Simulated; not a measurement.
# Se4Ti2O10, a composed functional: a self-consistent calculation at fixed positions

Program: an electronic-structure code (development build), plane waves with its own PAW datasets. The cell is a known structure type with other elements put in, at an estimated volume. It was generated, and needn't be a real material.

## Input

Lengths are in Å, energies in eV and positions fractional. Keys for the starting density, mixing and convergence are left out.

```yaml
crystal:
  lattice:
    - [0.0, 5.59025109, 0.0]
    - [6.14303112, -2.79512554, 0.0]
    - [2.22892911, 0.0, -6.90087803]
  atoms:
    - { symbol: Se, position: [0.45063, 0.72288, 0.3207] }
    - { symbol: Se, position: [0.72775, 0.27712, 0.1793] }
    - { symbol: Se, position: [0.54937, 0.27712, 0.6793] }
    - { symbol: Se, position: [0.27225, 0.72288, 0.8207] }
    - { symbol: Ti, position: [0.0, 0.0, 0.5] }
    - { symbol: Ti, position: [0.0, 0.0, 0.0] }
    - { symbol: O, position: [0.6414, 0.7428, 0.5029] }
    - { symbol: O, position: [0.8986, 0.2572, 0.9971] }
    - { symbol: O, position: [0.3586, 0.2572, 0.4971] }
    - { symbol: O, position: [0.1014, 0.7428, 0.0029] }
    - { symbol: O, position: [0.4484, 0.0, 0.25] }
    - { symbol: O, position: [0.5516, 0.0, 0.75] }
    - { symbol: O, position: [0.6422, 0.742, 0.1313] }
    - { symbol: O, position: [0.9002, 0.258, 0.3687] }
    - { symbol: O, position: [0.3578, 0.258, 0.8687] }
    - { symbol: O, position: [0.0998, 0.742, 0.6313] }
kpoints:
  mp_grid: { grid: [4, 3, 3], shift: [0.0, 0.5, 0.5] }
magnetization:
  spin_polarized: false
scf:
  occupations: { method: fermi_dirac, width: 0.1153 }
  lower_state_search: "off"
hamiltonian:
  pseudopotentials: { kind: paw }
  xc: { exchange: { rpw86: 0.66, pbe: 0.34 }, correlation: lda }
basis:
  ecutwfc: 420
```

## Result

- Free energy: -32973.7091 eV per cell, -2060.8568 eV per atom (its zero depends on the PAW datasets)
- Energy extrapolated to zero smearing: -32973.5237 eV per cell
- Valence electrons: 148
- k-points at the start of the run: 19
- Spin: not polarised

Electrons near each atom are the smooth valence density's integral over a sphere (radii in Å: Se 1.40, Ti 1.40, O 0.95). The spheres may overlap, only waves up to 11 Å⁻¹ are summed, and the values aren't ionic charges.

| Atom | Electrons |
|---|---|
| Se 1 | 16.51 |
| Se 2 | 16.51 |
| Se 3 | 16.51 |
| Se 4 | 16.51 |
| Ti 5 | 11.09 |
| Ti 6 | 11.09 |
| O 7 | 5.81 |
| O 8 | 5.81 |
| O 9 | 5.81 |
| O 10 | 5.81 |
| O 11 | 5.81 |
| O 12 | 5.81 |
| O 13 | 5.82 |
| O 14 | 5.82 |
| O 15 | 5.82 |
| O 16 | 5.82 |

Long-wave Fourier components of the smooth valence density, as its integral over the cell times exp(-iG·r), in electrons:

| h k l | d, Å | Re | Im |
|---|---|---|---|
| 0 1 0 | 5.846 | 19.6 | 0.00 |
| 1 0 0 | 5.043 | -16.2 | 0.00 |
| 1 -1 0 | 5.043 | -16.2 | 0.00 |
| 1 0 1 | 4.356 | 36.2 | 0.00 |
| 1 -1 -1 | 4.356 | -36.2 | 0.00 |
| 1 0 -1 | 3.837 | -8.49 | 0.00 |
| 1 -1 1 | 3.837 | 8.49 | 0.00 |
| 0 1 2 | 3.476 | -4.69 | 0.00 |
| 0 0 2 | 3.450 | -4.79 | 0.00 |
| 1 1 1 | 3.228 | -22.2 | 0.00 |
| 1 -2 -1 | 3.228 | 22.2 | 0.00 |
| 1 1 0 | 3.197 | 35.3 | 0.00 |
| 1 -2 0 | 3.197 | 35.3 | 0.00 |
| 1 0 2 | 3.042 | 62.7 | 0.00 |

This state isn't known to be the ground state.
